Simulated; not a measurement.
# Ni2Sb2Se2, a composed functional: a self-consistent calculation at fixed positions

Program: an electronic-structure code (development build), plane waves with its own PAW datasets. The cell is a known structure type with other elements put in, at an estimated volume. It was generated, and needn't be a real material.

## Input

Lengths are in Å, energies in eV and positions fractional. Keys for the starting density, mixing and convergence are left out.

```yaml
crystal:
  lattice:
    - [5.059323, 0.0, 0.0]
    - [0.0, 6.075755, 0.0]
    - [0.0, 0.0, 3.745954]
  atoms:
    - { symbol: Ni, position: [0.2806, 0.0, 0.0], spin: 2.0 }
    - { symbol: Ni, position: [0.7194, 0.5, 0.5], spin: 2.0 }
    - { symbol: Sb, position: [0.0412, 0.374, 0.0] }
    - { symbol: Sb, position: [0.9588, 0.874, 0.5] }
    - { symbol: Se, position: [0.454, 0.6337, 0.0] }
    - { symbol: Se, position: [0.546, 0.1337, 0.5] }
kpoints:
  mp_grid: { grid: [4, 3, 5], shift: [0, 0, 0] }
magnetization:
  spin_polarized: true
scf:
  occupations: { method: gaussian, width: 0.0938 }
hamiltonian:
  pseudopotentials: { kind: paw }
  xc: { exchange: pbe, correlation: pbe, exx: { coeff: 0.333 } }
basis:
  ecutwfc: 420
```

## Result

- Free energy: -35597.1667 eV per cell, -5932.8611 eV per atom (its zero depends on the PAW datasets)
- Energy extrapolated to zero smearing: -35597.1650 eV per cell
- Valence electrons: 98
- k-points at the start of the run: 18
- Spin: collinear
- Total spin moment of the cell: about 2.0 μB

Electrons near each atom are the smooth valence density's integral over a sphere (radii in Å: Ni 1.38, Sb 1.40, Se 1.40). The spheres may overlap, only waves up to 11 Å⁻¹ are summed, and the values aren't ionic charges. The spin moments are the program's own, from other spheres that don't overlap.

| Atom | Electrons | Spin moment, μB |
|---|---|---|
| Ni 1 | 17.80 | 1.16 |
| Ni 2 | 17.80 | 1.16 |
| Sb 3 | 13.13 | -0.08 |
| Sb 4 | 13.13 | -0.08 |
| Se 5 | 15.20 | 0.07 |
| Se 6 | 15.20 | 0.07 |

Long-wave Fourier components of the smooth valence density, as the integral over the cell of the density times exp(-iG·r), in electrons:

| h k l | d, Å | Re | Im |
|---|---|---|---|
| 1 0 0 | 5.059 | -9.13 | 0.00 |
| 1 1 0 | 3.888 | 1.45 | -21.1 |
| 1 -1 0 | 3.888 | -1.45 | -21.1 |
| 0 1 1 | 3.189 | -0.10 | 3.61 |
| 0 1 -1 | 3.189 | -0.10 | 3.61 |
| 0 2 0 | 3.038 | 24.8 | -3.98 |
| 1 0 1 | 3.011 | 0.00 | -37.5 |
| 1 0 -1 | 3.011 | 0.00 | -37.5 |
| 1 1 1 | 2.698 | -2.84 | -25.5 |
| 1 1 -1 | 2.698 | -2.84 | -25.5 |
| 1 -1 1 | 2.698 | -2.84 | 25.5 |
| 1 -1 -1 | 2.698 | -2.84 | 25.5 |
| 1 2 0 | 2.604 | -2.90 | 33.9 |
| 1 -2 0 | 2.604 | -2.90 | -33.9 |

This state isn't known to be the ground state.
